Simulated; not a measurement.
# Cl4Se4Ca2, a composed functional: a self-consistent calculation at fixed positions

Program: an electronic-structure code (development build), plane waves with its own PAW datasets. The cell is a known structure type with other elements put in, at an estimated volume. It was generated, and needn't be a real material.

## Input

Lengths are in Å, energies in eV and positions fractional. Keys for the starting density, mixing and convergence are left out.

```yaml
crystal:
  lattice:
    - [6.512981, 0.0, 0.0]
    - [-3.25206, 5.864462, 0.0]
    - [-2.711318, 1.83343, 6.68958]
  atoms:
    - { symbol: Cl, position: [0.5747, 0.3522, 0.2157] }
    - { symbol: Cl, position: [0.4253, 0.6478, 0.7843] }
    - { symbol: Se, position: [0.9165, 0.1049, 0.6679] }
    - { symbol: Se, position: [0.0835, 0.8951, 0.3321] }
    - { symbol: Cl, position: [0.1603, 0.5113, 0.2164] }
    - { symbol: Cl, position: [0.8397, 0.4887, 0.7836] }
    - { symbol: Se, position: [0.2673, 0.0465, 0.8542] }
    - { symbol: Se, position: [0.7327, 0.9535, 0.1458] }
    - { symbol: Ca, position: [0.129, 0.2601, 0.9997] }
    - { symbol: Ca, position: [0.871, 0.7399, 0.0003] }
kpoints:
  mp_grid: { grid: [2, 2, 2], shift: [0, 0, 0] }
magnetization:
  spin_polarized: false
scf:
  occupations: { method: fermi_dirac, width: 0.0667 }
hamiltonian:
  pseudopotentials: { kind: paw }
  xc: { preset: r2scan0, exx: 0.315 }
basis:
  ecutwfc: 500
```

## Result

The hybrid ran on the mesh above. Its free energy and density were then corrected to a 3×3×3 mesh, by adding the change that an r2SCAN run showed between the two meshes.

- Free energy: -29892.0475 eV per cell, -2989.2047 eV per atom (its zero depends on the PAW datasets)
- Valence electrons: 112
- k-points at the start of the run: 8
- Spin: not polarised

Electrons near each atom are the smooth valence density's integral over a sphere (radii in Å: Cl 1.28, Se 1.40, Ca 1.40). The spheres may overlap, only waves up to 11 Å⁻¹ are summed, and the values aren't ionic charges.

| Atom | Electrons |
|---|---|
| Cl 1 | 6.25 |
| Cl 2 | 6.25 |
| Se 3 | 14.86 |
| Se 4 | 14.86 |
| Cl 5 | 6.25 |
| Cl 6 | 6.25 |
| Se 7 | 14.88 |
| Se 8 | 14.88 |
| Ca 9 | 8.78 |
| Ca 10 | 8.78 |

Long-wave Fourier components of the smooth valence density, as its integral over the cell times exp(-iG·r), in electrons:

| h k l | d, Å | Re | Im |
|---|---|---|---|
| 0 0 1 | 6.690 | 25.6 | 0.00 |
| 0 1 0 | 5.656 | 29.3 | 0.00 |
| 1 0 0 | 5.561 | 28.1 | 0.00 |
| 1 -1 -1 | 5.350 | 10.4 | 0.00 |
| 1 -1 0 | 5.117 | 21.3 | 0.00 |
| 0 1 1 | 5.023 | 13.4 | 0.00 |
| 1 0 -1 | 4.819 | -8.80 | 0.00 |
| 1 0 1 | 3.883 | 1.73 | 0.00 |
| 0 1 -1 | 3.847 | -11.2 | 0.00 |
| 1 -1 -2 | 3.618 | -34.0 | 0.00 |
| 1 -1 1 | 3.407 | 3.92 | 0.00 |
| 1 1 0 | 3.352 | 8.22 | 0.00 |
| 1 -2 -1 | 3.345 | 5.90 | 0.00 |
| 0 0 2 | 3.345 | -20.3 | 0.00 |

This state isn't known to be the ground state.
